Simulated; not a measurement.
# Ba2CuBrO2, a composed functional: a self-consistent calculation at fixed positions

Program: an electronic-structure code (development build), plane waves with its own PAW datasets. The cell is strained, with displaced atoms. It was generated, and needn't be a real material.

## Input

Lengths are in Å, energies in eV and positions fractional. Keys for the starting density, mixing and convergence are left out.

```yaml
crystal:
  lattice:
    - [4.184181, -0.020445, 0.050312]
    - [-2.109797, 3.793898, -0.033443]
    - [-1.982753, 1.249529, 10.076502]
  atoms:
    - { symbol: Ba, position: [0.750716, 0.251817, 0.241248] }
    - { symbol: Ba, position: [0.247717, 0.741995, 0.758676] }
    - { symbol: Cu, position: [0.502298, 0.495404, 0.502738], spin: 1.0 }
    - { symbol: Br, position: [0.003696, 0.996566, 0.001622] }
    - { symbol: O, position: [0.436605, 0.548583, 0.316623] }
    - { symbol: O, position: [0.562045, 0.446076, 0.682007] }
kpoints:
  mp_grid: { grid: [3, 3, 1], shift: [0, 0, 0] }
magnetization:
  spin_polarized: true
scf:
  occupations: { method: fermi_dirac }
hamiltonian:
  pseudopotentials: { kind: paw }
  xc:
    exchange: pbe
    correlation: pbe
    exx: { coeff: 0.384, omega: 0.147 }
basis:
  ecutwfc: 420
```

## Result

The hybrid ran on the mesh above. Its free energy and density were then corrected to a 5×5×2 mesh, by adding the change that a PBE run showed between the two meshes.

- Free energy: -22465.9157 eV per cell, -3744.3193 eV per atom (its zero depends on the PAW datasets)
- Valence electrons: 58
- k-points at the start of the run: 5
- Spin: collinear, with every site's spin moment under 0.01 μB

Electrons near each atom are the smooth valence density's integral over a sphere (radii in Å: Ba 1.40, Cu 1.40, Br 1.40, O 0.95). The spheres may overlap, only waves up to 11 Å⁻¹ are summed, and the values aren't ionic charges.

| Atom | Electrons |
|---|---|
| Ba 1 | 7.38 |
| Ba 2 | 7.37 |
| Cu 3 | 19.02 |
| Br 4 | 6.15 |
| O 5 | 5.69 |
| O 6 | 5.71 |

Long-wave Fourier components of the smooth valence density, as its integral over the cell times exp(-iG·r), in electrons:

| h k l | d, Å | Re | Im |
|---|---|---|---|
| 0 0 1 | 10.102 | -15.9 | 0.22 |
| 0 0 2 | 5.051 | 1.89 | -0.76 |
| 0 1 0 | 3.756 | -22.1 | -0.54 |
| 0 1 1 | 3.667 | 17.3 | 0.19 |
| 1 -1 -1 | 3.639 | -21.5 | 0.44 |
| 1 0 0 | 3.628 | -21.3 | 0.10 |
| 1 -1 0 | 3.591 | 18.1 | -0.81 |
| 1 0 -1 | 3.530 | 17.8 | -0.05 |
| 0 1 -1 | 3.391 | 28.3 | 0.99 |
| 0 0 3 | 3.367 | -3.66 | 0.81 |
| 1 0 1 | 3.309 | 27.0 | -0.55 |
| 1 -1 -2 | 3.278 | 26.4 | -0.34 |
| 0 1 2 | 3.204 | -8.56 | 0.17 |
| 1 -1 1 | 3.175 | -9.48 | 0.71 |

This state isn't known to be the ground state.
